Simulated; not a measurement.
# W2O4, PBEsol +U: a self-consistent calculation at fixed positions

Program: an electronic-structure code (development build), plane waves with its own PAW datasets. The cell is a known structure type with other elements put in, at an estimated volume. It was generated, and needn't be a real material.

## Input

Lengths are in Å, energies in eV and positions fractional. Keys for the starting density, mixing and convergence are left out.

```yaml
crystal:
  lattice:
    - [4.70826406, 0.0, 0.0]
    - [0.0, 4.70826406, 0.0]
    - [0.0, 0.0, 3.09498528]
  atoms:
    - { symbol: W, position: [0.0, 0.0, 0.0], spin: 2.0 }
    - { symbol: W, position: [0.5, 0.5, 0.5], spin: 2.0 }
    - { symbol: O, position: [0.304, 0.304, 0.0] }
    - { symbol: O, position: [0.696, 0.696, 0.0] }
    - { symbol: O, position: [0.804, 0.196, 0.5] }
    - { symbol: O, position: [0.196, 0.804, 0.5] }
kpoints:
  mp_grid: { grid: [4, 4, 6], shift: [0.5, 0.5, 0.5] }
magnetization:
  spin_polarized: true
scf:
  occupations: { method: gaussian, width: 0.0277 }
hamiltonian:
  pseudopotentials: { kind: paw }
  xc: pbesol
  hubbard:
    projectors: all-electron-ortho-atomic
    sites: [{ species: W, l: d, u_eff: 3.79 }]
basis:
  ecutwfc: 420
```

## Result

- Free energy: -22749.5600 eV per cell, -3791.5933 eV per atom (its zero depends on the PAW datasets)
- Energy extrapolated to zero smearing: -22749.5600 eV per cell
- Valence electrons: 52
- k-points at the start of the run: 9
- Spin: collinear
- Total spin moment of the cell: about 4.0 μB

Electrons near each atom are the smooth valence density's integral over a sphere (radii in Å: W 1.40, O 0.95). The spheres may overlap, only waves up to 11 Å⁻¹ are summed, and the values aren't ionic charges. The spin moments are the program's own, from other spheres that don't overlap.

| Atom | Electrons | Spin moment, μB |
|---|---|---|
| W 1 | 12.89 | 1.03 |
| W 2 | 12.89 | 1.03 |
| O 3 | 5.82 | -0.02 |
| O 4 | 5.82 | -0.02 |
| O 5 | 5.82 | -0.02 |
| O 6 | 5.82 | -0.02 |

Long-wave Fourier components of the smooth valence density, as its integral over the cell times exp(-iG·r), in electrons:

| h k l | d, Å | Re | Im |
|---|---|---|---|
| 1 1 0 | 3.329 | 18.1 | 0.00 |
| 1 -1 0 | 3.329 | 18.1 | 0.00 |
| 0 1 1 | 2.586 | 6.70 | 0.00 |
| 0 1 -1 | 2.586 | 6.70 | 0.00 |
| 1 0 1 | 2.586 | 6.70 | 0.00 |
| 1 0 -1 | 2.586 | 6.70 | 0.00 |
| 0 2 0 | 2.354 | -0.74 | 0.00 |
| 2 0 0 | 2.354 | -0.74 | 0.00 |
| 1 1 1 | 2.267 | -12.5 | 0.00 |
| 1 1 -1 | 2.267 | -12.5 | 0.00 |
| 1 -1 1 | 2.267 | 12.5 | 0.00 |
| 1 -1 -1 | 2.267 | 12.5 | 0.00 |
| 1 2 0 | 2.106 | 7.69 | 0.00 |
| 1 -2 0 | 2.106 | -7.69 | 0.00 |

This state isn't known to be the ground state.
